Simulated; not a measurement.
# B3N6LiSr4Co, a composed functional: a self-consistent calculation at fixed positions

Program: an electronic-structure code (development build), plane waves with its own PAW datasets. The cell is a crystal's, with a point defect. It was generated, and needn't be a real material.

## Input

Lengths are in Å, energies in eV and positions fractional. Keys for the starting density, mixing and convergence are left out.

```yaml
crystal:
  lattice:
    - [-3.761739, 3.676933, 3.740967]
    - [3.913592, -3.664824, 3.880711]
    - [3.867715, 3.7708, -3.728858]
  atoms:
    - { symbol: B, position: [0.98935, 0.50668, 0.4855] }
    - { symbol: B, position: [0.48301, 0.985274, 0.495107] }
    - { symbol: B, position: [0.501197, 0.544479, 0.024862] }
    - { symbol: "N", position: [0.039157, 0.330443, 0.347301] }
    - { symbol: "N", position: [0.300881, 0.032953, 0.336482] }
    - { symbol: "N", position: [0.000555, 0.700809, 0.694673] }
    - { symbol: "N", position: [0.675503, 0.989899, 0.676117] }
    - { symbol: "N", position: [0.306777, 0.3175, 0.99009] }
    - { symbol: "N", position: [0.685843, 0.684784, 0.995525] }
    - { symbol: Li, position: [0.957316, 0.966508, 0.008728] }
    - { symbol: Sr, position: [0.501367, 0.544726, 0.505829] }
    - { symbol: Sr, position: [0.493523, 0.990579, 0.00667] }
    - { symbol: Sr, position: [0.009376, 0.006646, 0.497663] }
    - { symbol: Sr, position: [0.010449, 0.511325, 0.010659] }
    - { symbol: Co, position: [0.291326, 0.51973, 0.76714] }
kpoints:
  mp_grid: { grid: [4, 3, 4], shift: [0.5, 0.0, 0.0] }
magnetization:
  spin_polarized: false
scf:
  occupations: { method: methfessel_paxton, width: 0.1909 }
  lower_state_search: "off"
hamiltonian:
  pseudopotentials: { kind: paw }
  xc: { exchange: { pbe: 0.52, slater: 0.48 }, correlation: lyp }
total_charge: -1
basis:
  ecutwfc: 420
```

## Result

- Free energy: -21895.3695 eV per cell, -1459.6913 eV per atom (its zero depends on the PAW datasets)
- Energy extrapolated to zero smearing: -21895.3740 eV per cell
- Valence electrons: 100
- k-points at the start of the run: 24
- Spin: not polarised

Electrons near each atom are the smooth valence density's integral over a sphere (radii in Å: B 1.15, N 1.02, Li 1.40, Sr 1.40, Co 1.39). The spheres may overlap, only waves up to 11 Å⁻¹ are summed, and the values aren't ionic charges.

| Atom | Electrons |
|---|---|
| B 1 | 3.64 |
| B 2 | 3.93 |
| B 3 | 4.51 |
| N 4 | 4.95 |
| N 5 | 4.91 |
| N 6 | 4.83 |
| N 7 | 5.02 |
| N 8 | 4.85 |
| N 9 | 5.08 |
| Li 10 | 2.90 |
| Sr 11 | 8.29 |
| Sr 12 | 8.19 |
| Sr 13 | 8.19 |
| Sr 14 | 8.15 |
| Co 15 | 17.54 |

Long-wave Fourier components of the smooth valence density, as its integral over the cell times exp(-iG·r), in electrons:

| h k l | d, Å | Re | Im |
|---|---|---|---|
| 0 1 0 | 5.551 | -13.1 | 5.91 |
| 0 0 1 | 5.454 | 2.44 | 15.2 |
| 1 0 -1 | 5.337 | -12.8 | 4.21 |
| 1 0 0 | 5.331 | -1.83 | -17.1 |
| 0 1 -1 | 5.318 | 2.12 | 15.9 |
| 1 -1 0 | 5.304 | 6.37 | 17.8 |
| 1 -1 -1 | 3.887 | 7.86 | -0.84 |
| 1 1 -1 | 3.809 | 7.66 | -1.30 |
| 1 -1 1 | 3.723 | -19.8 | 2.10 |
| 0 1 1 | 3.214 | -14.6 | -11.2 |
| 1 1 0 | 3.167 | -7.32 | 11.3 |
| 1 -2 0 | 3.150 | -8.36 | -16.2 |
| 0 2 -1 | 3.131 | -9.89 | -8.51 |
| 1 0 -2 | 3.127 | -10.9 | 10.9 |

This state isn't known to be the ground state.
